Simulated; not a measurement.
# Co4F6O4, PBE +U: a self-consistent calculation at fixed positions

Program: an electronic-structure code (development build), plane waves with its own PAW datasets. The cell is a known structure type with other elements put in, at an estimated volume. It was generated, and needn't be a real material.

## Input

Lengths are in Å, energies in eV and positions fractional. Keys for the starting density, mixing and convergence are left out.

```yaml
crystal:
  lattice:
    - [0.0, 4.8896077, 0.0]
    - [5.40481176, 0.0, 0.0]
    - [-2.12194354, 2.44480435, -5.76357877]
  atoms:
    - { symbol: Co, position: [0.59527, 0.31286, 0.31855], spin: 3.0 }
    - { symbol: Co, position: [0.91382, 0.18714, 0.68145], spin: -3.0 }
    - { symbol: Co, position: [0.40473, 0.68714, 0.68145], spin: 3.0 }
    - { symbol: Co, position: [0.08618, 0.81286, 0.31855], spin: -3.0 }
    - { symbol: F, position: [0.44814, 0.97005, 0.20542] }
    - { symbol: F, position: [0.65356, 0.52995, 0.79458] }
    - { symbol: F, position: [0.55186, 0.02995, 0.79458] }
    - { symbol: F, position: [0.34644, 0.47005, 0.20542] }
    - { symbol: F, position: [0.8935, 0.25, 0.0] }
    - { symbol: F, position: [0.1065, 0.75, 0.0] }
    - { symbol: O, position: [0.24393, 0.35909, 0.59814] }
    - { symbol: O, position: [0.84207, 0.14091, 0.40186] }
    - { symbol: O, position: [0.75607, 0.64091, 0.40186] }
    - { symbol: O, position: [0.15793, 0.85909, 0.59814] }
kpoints:
  mp_grid: { grid: [4, 4, 3], shift: [0.5, 0.0, 0.0] }
magnetization:
  spin_polarized: true
scf:
  occupations: { method: fermi_dirac, width: 0.1046 }
hamiltonian:
  pseudopotentials: { kind: paw }
  xc: pbe
  hubbard:
    projectors: all-electron-ortho-atomic
    sites: [{ species: Co, l: d, u_eff: 5.69 }]
basis:
  ecutwfc: 420
```

## Result

- Free energy: -27602.6062 eV per cell, -1971.6147 eV per atom (its zero depends on the PAW datasets)
- Energy extrapolated to zero smearing: -27602.4920 eV per cell
- Valence electrons: 134
- k-points at the start of the run: 24 (the crystal's symmetry wasn't imposed)
- Spin: collinear
- Total spin moment of the cell: about -1.8 μB

Electrons near each atom are the smooth valence density's integral over a sphere (radii in Å: Co 1.39, F 0.96, O 0.95). The spheres may overlap, only waves up to 11 Å⁻¹ are summed, and the values aren't ionic charges. The spin moments are the program's own, from other spheres that don't overlap.

| Atom | Electrons | Spin moment, μB |
|---|---|---|
| Co 1 | 17.10 | 2.84 |
| Co 2 | 17.12 | -2.90 |
| Co 3 | 17.10 | 2.82 |
| Co 4 | 17.12 | -2.91 |
| F 5 | 6.69 | -0.05 |
| F 6 | 6.69 | -0.01 |
| F 7 | 6.68 | -0.10 |
| F 8 | 6.69 | -0.01 |
| F 9 | 6.68 | -0.04 |
| F 10 | 6.68 | -0.04 |
| O 11 | 5.64 | -0.22 |
| O 12 | 5.63 | -0.35 |
| O 13 | 5.62 | -0.30 |
| O 14 | 5.64 | -0.32 |

Long-wave Fourier components of the smooth valence density, as its integral over the cell times exp(-iG·r), in electrons:

| h k l | d, Å | Re | Im |
|---|---|---|---|
| 0 0 1 | 5.764 | -22.8 | -0.01 |
| 0 1 -1 | 4.696 | -0.02 | 0.03 |
| 1 0 1 | 4.501 | -2.19 | 0.03 |
| 1 0 0 | 4.501 | -2.16 | -0.01 |
| 1 -1 1 | 3.618 | -47.2 | 0.03 |
| 1 1 0 | 3.618 | 47.2 | -0.02 |
| 0 1 1 | 3.286 | 0.06 | -0.02 |
| 1 1 1 | 3.162 | 14.5 | -0.01 |
| 1 -1 0 | 3.162 | -14.5 | -0.01 |
| 1 0 2 | 3.021 | 1.05 | 0.05 |
| 1 0 -1 | 3.021 | 1.00 | -0.04 |
| 1 -1 2 | 2.975 | 40.0 | 0.03 |
| 1 1 -1 | 2.975 | -39.9 | -0.04 |
| 0 0 2 | 2.882 | -32.6 | -0.01 |

This state isn't known to be the ground state.
